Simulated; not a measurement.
# Pr2Cs2Cd2Se6, a composed functional: a self-consistent calculation at fixed positions

Program: an electronic-structure code (development build), plane waves with its own PAW datasets. The cell is strained, with displaced atoms. It was generated, and needn't be a real material.

## Input

Lengths are in Å, energies in eV and positions fractional. Keys for the starting density, mixing and convergence are left out.

```yaml
crystal:
  lattice:
    - [4.360512, -0.028205, -0.003572]
    - [2.231242, -7.937701, -0.055875]
    - [0.009306, -0.077959, -11.455774]
  atoms:
    - { symbol: Pr, position: [0.01746, 0.996163, 0.997029] }
    - { symbol: Pr, position: [0.023623, 0.004809, 0.490591] }
    - { symbol: Cs, position: [0.716161, 0.522553, 0.743483] }
    - { symbol: Cs, position: [0.262233, 0.486841, 0.250686] }
    - { symbol: Cd, position: [0.48487, 0.079462, 0.742378] }
    - { symbol: Cd, position: [0.516602, 0.92018, 0.254454] }
    - { symbol: Se, position: [0.064077, 0.882592, 0.74664] }
    - { symbol: Se, position: [0.942802, 0.119859, 0.241301] }
    - { symbol: Se, position: [0.364587, 0.237274, 0.951267] }
    - { symbol: Se, position: [0.629613, 0.768004, 0.451014] }
    - { symbol: Se, position: [0.623818, 0.76516, 0.056202] }
    - { symbol: Se, position: [0.358034, 0.238781, 0.543421] }
kpoints:
  mp_grid: { grid: [4, 3, 2], shift: [0.0, 0.5, 0.5] }
magnetization:
  spin_polarized: false
scf:
  occupations: { method: fermi_dirac, width: 0.0686 }
  lower_state_search: standard
hamiltonian:
  pseudopotentials: { kind: paw }
  xc: { exchange: r2scan, correlation: pbe }
basis:
  ecutwfc: 500
```

## Result

- Free energy: -74684.6370 eV per cell, -6223.7198 eV per atom (its zero depends on the PAW datasets)
- Energy extrapolated to zero smearing: -74684.5420 eV per cell
- Valence electrons: 180
- k-points at the start of the run: 12
- Spin: not polarised

Electrons near each atom are the smooth valence density's integral over a sphere (radii in Å: Pr 1.40, Cs 1.40, Cd 1.40, Se 1.40). The spheres may overlap, only waves up to 11 Å⁻¹ are summed, and the values aren't ionic charges.

| Atom | Electrons |
|---|---|
| Pr 1 | 10.35 |
| Pr 2 | 10.38 |
| Cs 3 | 6.69 |
| Cs 4 | 6.70 |
| Cd 5 | 18.74 |
| Cd 6 | 18.81 |
| Se 7 | 15.16 |
| Se 8 | 15.17 |
| Se 9 | 15.09 |
| Se 10 | 15.16 |
| Se 11 | 15.15 |
| Se 12 | 15.15 |

Long-wave Fourier components of the smooth valence density, as its integral over the cell times exp(-iG·r), in electrons:

| h k l | d, Å | Re | Im |
|---|---|---|---|
| 0 0 1 | 11.455 | -1.65 | -1.71 |
| 0 1 0 | 7.923 | 67.9 | 0.14 |
| 0 1 1 | 6.558 | 13.1 | -0.66 |
| 0 1 -1 | 6.475 | -14.4 | 0.44 |
| 0 0 2 | 5.728 | -9.85 | -2.02 |
| 0 1 2 | 4.672 | -16.8 | -1.84 |
| 0 1 -2 | 4.612 | -16.9 | -1.52 |
| 1 1 0 | 4.218 | -30.6 | -3.73 |
| 1 0 0 | 4.190 | -28.2 | -3.90 |
| 1 1 1 | 3.965 | -19.1 | 1.18 |
| 0 2 0 | 3.961 | -7.03 | 0.84 |
| 1 1 -1 | 3.952 | 24.0 | -0.71 |
| 1 0 -1 | 3.938 | -13.7 | 0.50 |
| 1 0 1 | 3.932 | 16.1 | 0.49 |

This state isn't known to be the ground state.
